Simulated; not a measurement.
# PdCrSe2, a composed functional: a self-consistent calculation at fixed positions

Program: an electronic-structure code (development build), plane waves with its own PAW datasets. The cell is a known structure type with other elements put in, then strained and with its atoms displaced. It was generated, and needn't be a real material.

## Input

Lengths are in Å, energies in eV and positions fractional. Keys for the starting density, mixing and convergence are left out.

```yaml
crystal:
  lattice:
    - [1.721917, 2.98156, 0.030388]
    - [-1.818826, 3.03751, -0.026734]
    - [-1.669166, 1.035484, 7.264247]
  atoms:
    - { symbol: Pd, position: [0.847517, 0.349822, 0.500874], spin: 1.0 }
    - { symbol: Cr, position: [0.383197, 0.318679, 0.021204], spin: 3.0 }
    - { symbol: Se, position: [0.025977, 0.111446, 0.79783] }
    - { symbol: Se, position: [0.776527, 0.464496, 0.223048] }
kpoints:
  mp_grid: { grid: [4, 4, 2], shift: [0, 0, 0] }
magnetization:
  spin_polarized: true
scf:
  occupations: { method: gaussian, width: 0.1969 }
hamiltonian:
  pseudopotentials: { kind: paw }
  xc:
    exchange: pbe
    correlation: pbe
    exx: [{ coeff: 0.236, omega: 0.454 }, { coeff: 0.089 }]
basis:
  ecutwfc: 420
```

## Result

The hybrid ran on the mesh above. Its free energy and density were then corrected to a 6×6×3 mesh, by adding the change that a PBE run showed between the two meshes.

- Free energy: -21292.5954 eV per cell, -5323.1488 eV per atom (its zero depends on the PAW datasets)
- Valence electrons: 64
- k-points at the start of the run: 20
- Spin: collinear
- Total spin moment of the cell: about 2.1 μB

Electrons near each atom are the smooth valence density's integral over a sphere (radii in Å: Pd 1.40, Cr 1.40, Se 1.40). The spheres may overlap, only waves up to 11 Å⁻¹ are summed, and the values aren't ionic charges. The spin moments are the program's own, from other spheres that don't overlap.

| Atom | Electrons | Spin moment, μB |
|---|---|---|
| Pd 1 | 17.81 | -0.34 |
| Cr 2 | 13.32 | 2.85 |
| Se 3 | 15.34 | -0.15 |
| Se 4 | 15.78 | -0.13 |

Long-wave Fourier components of the smooth valence density, as its integral over the cell times exp(-iG·r), in electrons:

| h k l | d, Å | Re | Im |
|---|---|---|---|
| 0 0 1 | 7.289 | 3.03 | -2.06 |
| 0 0 2 | 3.645 | 1.92 | -0.04 |
| 0 1 1 | 3.051 | 6.94 | 17.6 |
| 0 1 0 | 2.998 | -13.0 | -27.3 |
| 1 0 0 | 2.992 | 12.3 | 12.2 |
| 1 1 0 | 2.979 | 8.63 | -21.1 |
| 1 1 1 | 2.902 | -5.77 | 21.6 |
| 1 0 -1 | 2.880 | -20.9 | -23.1 |
| 1 0 1 | 2.668 | 1.32 | -4.45 |
| 0 1 2 | 2.661 | -5.95 | -0.03 |
| 1 1 -1 | 2.634 | -2.43 | 8.02 |
| 0 1 -1 | 2.558 | 0.18 | -18.4 |
| 1 1 2 | 2.481 | -1.81 | 16.9 |
| 1 0 -2 | 2.446 | -11.8 | -11.0 |

This state isn't known to be the ground state.
